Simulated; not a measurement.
# In2HgS4, PBE: a self-consistent calculation at fixed positions

Program: an electronic-structure code (development build), plane waves with its own PAW datasets. The cell is a known structure type with other elements put in, then strained and with its atoms displaced. It was generated, and needn't be a real material.

## Input

Lengths are in Å, energies in eV and positions fractional. Keys for the starting density, mixing and convergence are left out.

```yaml
crystal:
  lattice:
    - [0.043326, 5.57853, -0.077954]
    - [5.508798, 0.043326, 0.006777]
    - [2.769286, 2.88887, -5.570919]
  atoms:
    - { symbol: In, position: [0.747557, 0.260473, 0.498754] }
    - { symbol: Hg, position: [0.012927, 0.022104, 0.996828] }
    - { symbol: S, position: [0.360209, 0.402975, 0.735007] }
    - { symbol: S, position: [0.595068, 0.106566, 0.267196] }
    - { symbol: S, position: [0.919773, 0.891142, 0.713371] }
    - { symbol: S, position: [0.150294, 0.647394, 0.255322] }
    - { symbol: In, position: [0.503605, 0.503052, 0.981792] }
kpoints:
  mp_grid: { grid: [4, 4, 3], shift: [0.0, 0.5, 0.0] }
magnetization:
  spin_polarized: false
scf:
  occupations: { method: gaussian, width: 0.0788 }
  lower_state_search: "off"
hamiltonian:
  pseudopotentials: { kind: paw }
  xc: pbe
basis:
  ecutwfc: 420
```

## Result

- Free energy: -28619.9671 eV per cell, -4088.5667 eV per atom (its zero depends on the PAW datasets)
- Energy extrapolated to zero smearing: -28619.9671 eV per cell
- Valence electrons: 70
- k-points at the start of the run: 24
- Spin: not polarised

Electrons near each atom are the smooth valence density's integral over a sphere (radii in Å: In 1.40, Hg 1.40, S 1.32). The spheres may overlap, only waves up to 11 Å⁻¹ are summed, and the values aren't ionic charges.

| Atom | Electrons |
|---|---|
| In 1 | 11.56 |
| Hg 2 | 18.78 |
| S 3 | 5.49 |
| S 4 | 5.36 |
| S 5 | 5.31 |
| S 6 | 5.36 |
| In 7 | 11.55 |

Long-wave Fourier components of the smooth valence density, as the integral over the cell of the density times exp(-iG·r), in electrons:

| h k l | d, Å | Re | Im |
|---|---|---|---|
| 0 0 1 | 5.534 | 14.8 | 1.33 |
| 1 0 1 | 5.037 | 6.42 | -10.4 |
| 0 1 0 | 4.937 | 6.09 | -11.1 |
| 0 1 1 | 4.926 | 6.66 | 5.94 |
| 1 0 0 | 4.925 | 6.07 | 6.67 |
| 1 1 1 | 3.950 | 14.3 | -1.89 |
| 1 -1 0 | 3.888 | 14.6 | 0.22 |
| 1 1 2 | 3.243 | 28.7 | -13.0 |
| 1 -1 1 | 3.214 | 28.0 | 14.3 |
| 1 1 0 | 3.188 | 29.9 | 7.65 |
| 1 -1 -1 | 3.150 | 28.5 | -11.0 |
| 1 0 2 | 3.117 | 5.27 | 6.00 |
| 0 1 -1 | 3.069 | 4.71 | 7.05 |
| 0 1 2 | 3.061 | 5.34 | -11.1 |

This state isn't known to be the ground state.
